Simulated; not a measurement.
# ThSe, a composed functional: a self-consistent calculation at fixed positions

Program: an electronic-structure code (development build), plane waves with its own PAW datasets. The cell is a known structure type with other elements put in, at an estimated volume, with no exact symmetry. It was generated, and needn't be a real material.

## Input

Lengths are in Å, energies in eV and positions fractional. Keys for the starting density, mixing and convergence are left out.

```yaml
crystal:
  lattice:
    - [0.08103109, 3.04206722, 2.99178152]
    - [3.20853989, -0.03246386, 3.10527647]
    - [3.20984576, 3.15686804, -0.03376973]
  atoms:
    - { symbol: Th, position: [0.992037, 0.015798, 0.012862] }
    - { symbol: Se, position: [0.51959, 0.495549, 0.490887] }
kpoints:
  mp_grid: { grid: [5, 5, 5], shift: [0.0, 0.0, 0.0] }
magnetization:
  spin_polarized: false
scf:
  occupations: { method: fermi_dirac, width: 0.034 }
  lower_state_search: "off"
hamiltonian:
  pseudopotentials: { kind: paw }
  xc: { exchange: { b88: 0.76, rpw86: 0.24 }, correlation: lda }
basis:
  ecutwfc: 420
```

## Result

- Free energy: -18928.4043 eV per cell, -9464.2021 eV per atom (its zero depends on the PAW datasets)
- Energy extrapolated to zero smearing: -18928.3981 eV per cell
- Valence electrons: 28
- k-points at the start of the run: 63
- Spin: not polarised

Electrons near each atom are the smooth valence density's integral over a sphere (radii in Å: Th 1.40, Se 1.40). The spheres may overlap, only waves up to 11 Å⁻¹ are summed, and the values aren't ionic charges.

| Atom | Electrons |
|---|---|
| Th 1 | 8.55 |
| Se 2 | 15.20 |

Long-wave Fourier components of the smooth valence density, as the integral over the cell of the density times exp(-iG·r), in electrons:

| h k l | d, Å | Re | Im |
|---|---|---|---|
| 0 0 1 | 3.655 | -6.87 | -1.15 |
| 0 1 0 | 3.654 | -6.90 | -0.89 |
| 1 1 1 | 3.599 | -6.95 | -0.23 |
| 1 0 0 | 3.478 | -6.89 | 1.73 |
| 0 1 1 | 3.167 | 15.5 | 0.19 |
| 1 0 1 | 3.112 | 15.3 | -0.86 |
| 1 1 0 | 3.062 | 15.0 | -1.24 |
| 1 1 2 | 2.251 | 10.5 | -0.20 |
| 0 1 -1 | 2.237 | 10.4 | -0.29 |
| 1 2 1 | 2.231 | 10.4 | -0.47 |
| 1 -1 0 | 2.190 | 10.0 | -1.04 |
| 1 0 -1 | 2.173 | 9.88 | -1.32 |
| 2 1 1 | 2.132 | 9.66 | -1.45 |
| 1 2 2 | 1.921 | -6.58 | -0.60 |

This state isn't known to be the ground state.
